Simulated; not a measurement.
# S8Mg6Dy, r2SCAN: a self-consistent calculation at fixed positions

Program: an electronic-structure code (development build), plane waves with its own PAW datasets. The cell is a known structure type with other elements put in, at an estimated volume. It was generated, and needn't be a real material.

## Input

Lengths are in Å, energies in eV and positions fractional. Keys for the starting density, mixing and convergence are left out.

```yaml
crystal:
  lattice:
    - [6.529025, 0.0, 0.0]
    - [0.114176, 6.52803, 0.0]
    - [0.114176, 0.112196, 6.527065]
  atoms:
    - { symbol: S, position: [0.379, 0.1308, 0.7357] }
    - { symbol: S, position: [0.7357, 0.379, 0.1308] }
    - { symbol: S, position: [0.1308, 0.7357, 0.379] }
    - { symbol: S, position: [0.621, 0.8692, 0.2643] }
    - { symbol: S, position: [0.2643, 0.621, 0.8692] }
    - { symbol: S, position: [0.8692, 0.2643, 0.621] }
    - { symbol: S, position: [0.241, 0.241, 0.241] }
    - { symbol: S, position: [0.759, 0.759, 0.759] }
    - { symbol: Mg, position: [0.229, 0.4192, 0.5631] }
    - { symbol: Mg, position: [0.5631, 0.229, 0.4192] }
    - { symbol: Mg, position: [0.4192, 0.5631, 0.229] }
    - { symbol: Mg, position: [0.771, 0.5808, 0.4369] }
    - { symbol: Mg, position: [0.4369, 0.771, 0.5808] }
    - { symbol: Mg, position: [0.5808, 0.4369, 0.771] }
    - { symbol: Dy, position: [0.0, 0.0, 0.0] }
kpoints:
  mp_grid: { grid: [3, 3, 3], shift: [0.0, 0.0, 0.0] }
magnetization:
  spin_polarized: false
scf:
  occupations: { method: fermi_dirac }
  lower_state_search: standard
hamiltonian:
  pseudopotentials: { kind: paw }
  xc: r2scan
basis:
  ecutwfc: 500
```

## Result

- Free energy: -29432.8805 eV per cell, -1962.1920 eV per atom (its zero depends on the PAW datasets)
- Energy extrapolated to zero smearing: -29432.6582 eV per cell
- Valence electrons: 128
- k-points at the start of the run: 6
- Spin: not polarised

Electrons near each atom are the smooth valence density's integral over a sphere (radii in Å: S 1.32, Mg 1.40, Dy 1.40). The spheres may overlap, only waves up to 11 Å⁻¹ are summed, and the values aren't ionic charges.

| Atom | Electrons |
|---|---|
| S 1 | 5.44 |
| S 2 | 5.44 |
| S 3 | 5.44 |
| S 4 | 5.44 |
| S 5 | 5.44 |
| S 6 | 5.44 |
| S 7 | 5.40 |
| S 8 | 5.40 |
| Mg 9 | 9.48 |
| Mg 10 | 9.48 |
| Mg 11 | 9.48 |
| Mg 12 | 9.48 |
| Mg 13 | 9.48 |
| Mg 14 | 9.48 |
| Dy 15 | 17.58 |

Long-wave Fourier components of the smooth valence density, as its integral over the cell times exp(-iG·r), in electrons:

| h k l | d, Å | Re | Im |
|---|---|---|---|
| 0 0 1 | 6.527 | -13.3 | 0.00 |
| 1 0 0 | 6.527 | -13.3 | 0.00 |
| 0 1 0 | 6.527 | -13.3 | 0.00 |
| 1 0 1 | 4.655 | 21.6 | 0.00 |
| 0 1 1 | 4.655 | 21.6 | 0.00 |
| 1 1 0 | 4.655 | 21.6 | 0.00 |
| 1 0 -1 | 4.576 | 20.2 | 0.00 |
| 0 1 -1 | 4.576 | 20.2 | 0.00 |
| 1 -1 0 | 4.576 | 20.2 | 0.00 |
| 1 1 1 | 3.835 | 25.0 | 0.00 |
| 1 1 -1 | 3.747 | 18.6 | 0.00 |
| 1 -1 1 | 3.747 | 18.6 | 0.00 |
| 1 -1 -1 | 3.747 | 18.6 | 0.00 |
| 0 0 2 | 3.264 | 4.83 | 0.00 |

This state isn't known to be the ground state.
